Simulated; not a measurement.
# Ti4O12Ba4, PBE +U: a self-consistent calculation at fixed positions

Program: an electronic-structure code (development build), plane waves with its own PAW datasets. The cell is a crystal's, with a point defect. It was generated, and needn't be a real material.

## Input

Lengths are in Å, energies in eV and positions fractional. Keys for the starting density, mixing and convergence are left out.

```yaml
crystal:
  lattice:
    - [4.05511377, 4.05511377, 0.0]
    - [-4.05511377, 4.05511377, 0.0]
    - [0.0, 0.0, 8.11022754]
  atoms:
    - { symbol: Ti, position: [0.0, 0.0, 0.0], spin: 1.0 }
    - { symbol: Ti, position: [0.0, 0.0, 0.5] }
    - { symbol: Ti, position: [0.5, 0.5, 0.0] }
    - { symbol: Ti, position: [0.5, 0.5, 0.5] }
    - { symbol: O, position: [0.26466391, 0.73533609, 0.0] }
    - { symbol: O, position: [0.25, 0.75, 0.5] }
    - { symbol: O, position: [0.73533609, 0.26466391, 0.0] }
    - { symbol: O, position: [0.75, 0.25, 0.5] }
    - { symbol: O, position: [0.26466391, 0.26466391, 0.0] }
    - { symbol: O, position: [0.25, 0.25, 0.5] }
    - { symbol: O, position: [0.73533609, 0.73533609, 0.0] }
    - { symbol: O, position: [0.75, 0.75, 0.5] }
    - { symbol: O, position: [0.0, 0.0, 0.26466391] }
    - { symbol: O, position: [0.0, 0.0, 0.73533609] }
    - { symbol: O, position: [0.5, 0.5, 0.25] }
    - { symbol: O, position: [0.5, 0.5, 0.75] }
    - { symbol: Ba, position: [0.5, 0.0, 0.25] }
    - { symbol: Ba, position: [0.5, 0.0, 0.75] }
    - { symbol: Ba, position: [0.0, 0.5, 0.25] }
    - { symbol: Ba, position: [0.0, 0.5, 0.75] }
kpoints:
  mp_grid: { grid: [3, 3, 3], shift: [0.5, 0.5, 0.0] }
magnetization:
  spin_polarized: true
scf:
  occupations: { method: fermi_dirac, width: 0.0638 }
hamiltonian:
  pseudopotentials: { kind: paw }
  xc: pbe
  hubbard:
    projectors: all-electron-ortho-atomic
    sites: [{ species: Ti, l: d, u_eff: 3.67 }]
basis:
  ecutwfc: 420
total_charge: -1
```

## Result

- Free energy: -40613.1196 eV per cell, -2030.6560 eV per atom (its zero depends on the PAW datasets)
- Energy extrapolated to zero smearing: -40613.1196 eV per cell
- Valence electrons: 161
- k-points at the start of the run: 14 (the crystal's symmetry wasn't imposed)
- Spin: collinear
- Total spin moment of the cell: about 1.0 μB

Electrons near each atom are the smooth valence density's integral over a sphere (radii in Å: Ti 1.40, O 0.95, Ba 1.40). The spheres may overlap, only waves up to 11 Å⁻¹ are summed, and the values aren't ionic charges. The spin moments are the program's own, from other spheres that don't overlap.

| Atom | Electrons | Spin moment, μB |
|---|---|---|
| Ti 1 | 10.98 | 0.73 |
| Ti 2 | 11.79 | 0.02 |
| Ti 3 | 12.12 | 0.01 |
| Ti 4 | 11.45 | 0.01 |
| O 5 | 5.73 | -0.01 |
| O 6 | 5.72 | 0.00 |
| O 7 | 5.73 | -0.01 |
| O 8 | 5.72 | 0.00 |
| O 9 | 5.74 | -0.01 |
| O 10 | 5.72 | 0.00 |
| O 11 | 5.74 | -0.01 |
| O 12 | 5.72 | 0.00 |
| O 13 | 5.73 | -0.01 |
| O 14 | 5.73 | -0.01 |
| O 15 | 5.72 | 0.00 |
| O 16 | 5.72 | 0.00 |
| Ba 17 | 7.45 | 0.00 |
| Ba 18 | 7.45 | 0.00 |
| Ba 19 | 7.45 | 0.00 |
| Ba 20 | 7.45 | 0.00 |

Long-wave Fourier components of the smooth valence density, as its integral over the cell times exp(-iG·r), in electrons:

| h k l | d, Å | Re | Im |
|---|---|---|---|
| 0 0 1 | 8.110 | -1.01 | 0.00 |
| 0 1 0 | 5.735 | -2.08 | 0.00 |
| 1 0 0 | 5.735 | -2.04 | 0.00 |
| 0 1 1 | 4.682 | -3.01 | 0.00 |
| 0 1 -1 | 4.682 | -3.01 | 0.00 |
| 1 0 1 | 4.682 | -2.98 | 0.00 |
| 1 0 -1 | 4.682 | -2.98 | 0.00 |
| 0 0 2 | 4.055 | 34.3 | 0.00 |
| 1 1 0 | 4.055 | 34.3 | 0.00 |
| 1 -1 0 | 4.055 | 34.3 | 0.00 |
| 1 1 1 | 3.627 | -0.67 | 0.00 |
| 1 1 -1 | 3.627 | -0.67 | 0.00 |
| 1 -1 1 | 3.627 | -0.67 | 0.00 |
| 1 -1 -1 | 3.627 | -0.67 | 0.00 |

This state isn't known to be the ground state.
